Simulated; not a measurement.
# O2Hf, PBE: a self-consistent calculation at fixed positions

Program: an electronic-structure code (development build), plane waves with its own PAW datasets. The cell is a crystal's, with a point defect. It was generated, and needn't be a real material.

## Input

Lengths are in Å, energies in eV and positions fractional. Keys for the starting density, mixing and convergence are left out.

```yaml
crystal:
  lattice:
    - [0.001309, 2.496653, 2.46978]
    - [2.492626, -0.036632, 2.50772]
    - [2.498188, 2.540156, -0.042194]
  atoms:
    - { symbol: O, position: [0.989649, 0.020857, 0.993443] }
    - { symbol: O, position: [0.210557, 0.27905, 0.250297] }
    - { symbol: Hf, position: [0.760302, 0.734374, 0.74995] }
kpoints:
  mp_grid: { grid: [6, 6, 6], shift: [0.0, 0.5, 0.0] }
magnetization:
  spin_polarized: false
scf:
  occupations: { method: fermi_dirac }
  lower_state_search: "off"
hamiltonian:
  pseudopotentials: { kind: paw }
  xc: pbe
basis:
  ecutwfc: 420
```

## Result

- Free energy: -16857.7832 eV per cell, -5619.2611 eV per atom (its zero depends on the PAW datasets)
- Energy extrapolated to zero smearing: -16857.7832 eV per cell
- Valence electrons: 38
- k-points at the start of the run: 108
- Spin: not polarised

Electrons near each atom are the smooth valence density's integral over a sphere (radii in Å: O 0.95, Hf 1.40). The spheres may overlap, only waves up to 11 Å⁻¹ are summed, and the values aren't ionic charges.

| Atom | Electrons |
|---|---|
| O 1 | 5.83 |
| O 2 | 5.63 |
| Hf 3 | 24.00 |

Long-wave Fourier components of the smooth valence density, as its integral over the cell times exp(-iG·r), in electrons:

| h k l | d, Å | Re | Im |
|---|---|---|---|
| 0 0 1 | 2.937 | 4.49 | 12.8 |
| 0 1 0 | 2.928 | 1.97 | 12.0 |
| 1 1 1 | 2.873 | 4.74 | -12.6 |
| 1 0 0 | 2.871 | 6.61 | 12.9 |
| 1 0 1 | 2.536 | -15.2 | 0.46 |
| 1 1 0 | 2.509 | -15.2 | -1.02 |
| 0 1 1 | 2.495 | -15.0 | -1.11 |
| 0 1 -1 | 1.812 | 15.8 | 0.12 |
| 1 1 2 | 1.781 | 15.5 | 0.56 |
| 1 -1 0 | 1.776 | 15.0 | -0.15 |
| 1 0 -1 | 1.770 | 15.3 | -0.01 |
| 1 2 1 | 1.768 | 15.2 | 0.67 |
| 2 1 1 | 1.756 | 15.1 | 0.54 |
| 1 0 2 | 1.540 | 0.95 | -6.09 |

This state isn't known to be the ground state.
